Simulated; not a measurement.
# InAg2Tm, PBE: a self-consistent calculation at fixed positions

Program: an electronic-structure code (development build), plane waves with its own PAW datasets. The cell matches entry 1509654 of the Crystallography Open Database, at 0.991 times its volume per atom.

## Input

Lengths are in Å, energies in eV and positions fractional. Keys for the starting density, mixing and convergence are left out.

```yaml
crystal:
  lattice:
    - [0.0, 3.423639, 3.423639]
    - [3.423639, 0.0, 3.423639]
    - [3.423639, 3.423639, 0.0]
  atoms:
    - { symbol: In, position: [0.0, 0.0, 0.0] }
    - { symbol: Ag, position: [0.25, 0.25, 0.25] }
    - { symbol: Ag, position: [0.75, 0.75, 0.75] }
    - { symbol: Tm, position: [0.5, 0.5, 0.5] }
kpoints:
  mp_grid: { grid: [5, 5, 5], shift: [0.0, 0.0, 0.0] }
magnetization:
  spin_polarized: false
scf:
  occupations: { method: fermi_dirac }
  lower_state_search: "off"
hamiltonian:
  pseudopotentials: { kind: paw }
  xc: pbe
basis:
  ecutwfc: 420
```

## Result

- Free energy: -33691.5003 eV per cell, -8422.8751 eV per atom (its zero depends on the PAW datasets)
- Energy extrapolated to zero smearing: -33691.2841 eV per cell
- Valence electrons: 74
- k-points at the start of the run: 10
- Spin: not polarised

Electrons near each atom are the smooth valence density's integral over a sphere (radii in Å: In 1.40, Ag 1.40, Tm 1.40). The spheres may overlap, only waves up to 11 Å⁻¹ are summed, and the values aren't ionic charges.

| Atom | Electrons |
|---|---|
| In 1 | 11.50 |
| Ag 2 | 18.12 |
| Ag 3 | 18.12 |
| Tm 4 | 20.95 |

Long-wave Fourier components of the smooth valence density, as the integral over the cell of the density times exp(-iG·r), in electrons:

| h k l | d, Å | Re | Im |
|---|---|---|---|
| 0 0 1 | 3.953 | -8.76 | 0.00 |
| 0 1 0 | 3.953 | -8.76 | 0.00 |
| 1 0 0 | 3.953 | -8.76 | 0.00 |
| 1 1 1 | 3.953 | -8.76 | 0.00 |
| 0 1 1 | 3.424 | -2.22 | 0.00 |
| 1 0 1 | 3.424 | -2.22 | 0.00 |
| 1 1 0 | 3.424 | -2.22 | 0.00 |
| 1 -1 0 | 2.421 | 40.6 | 0.00 |
| 0 1 -1 | 2.421 | 40.6 | 0.00 |
| 1 0 -1 | 2.421 | 40.6 | 0.00 |
| 1 1 2 | 2.421 | 40.6 | 0.00 |
| 1 2 1 | 2.421 | 40.6 | 0.00 |
| 2 1 1 | 2.421 | 40.6 | 0.00 |
| 0 2 1 | 2.064 | -7.09 | 0.00 |

This state isn't known to be the ground state. Spin polarisation was switched off, and a magnetic state may lie much lower.
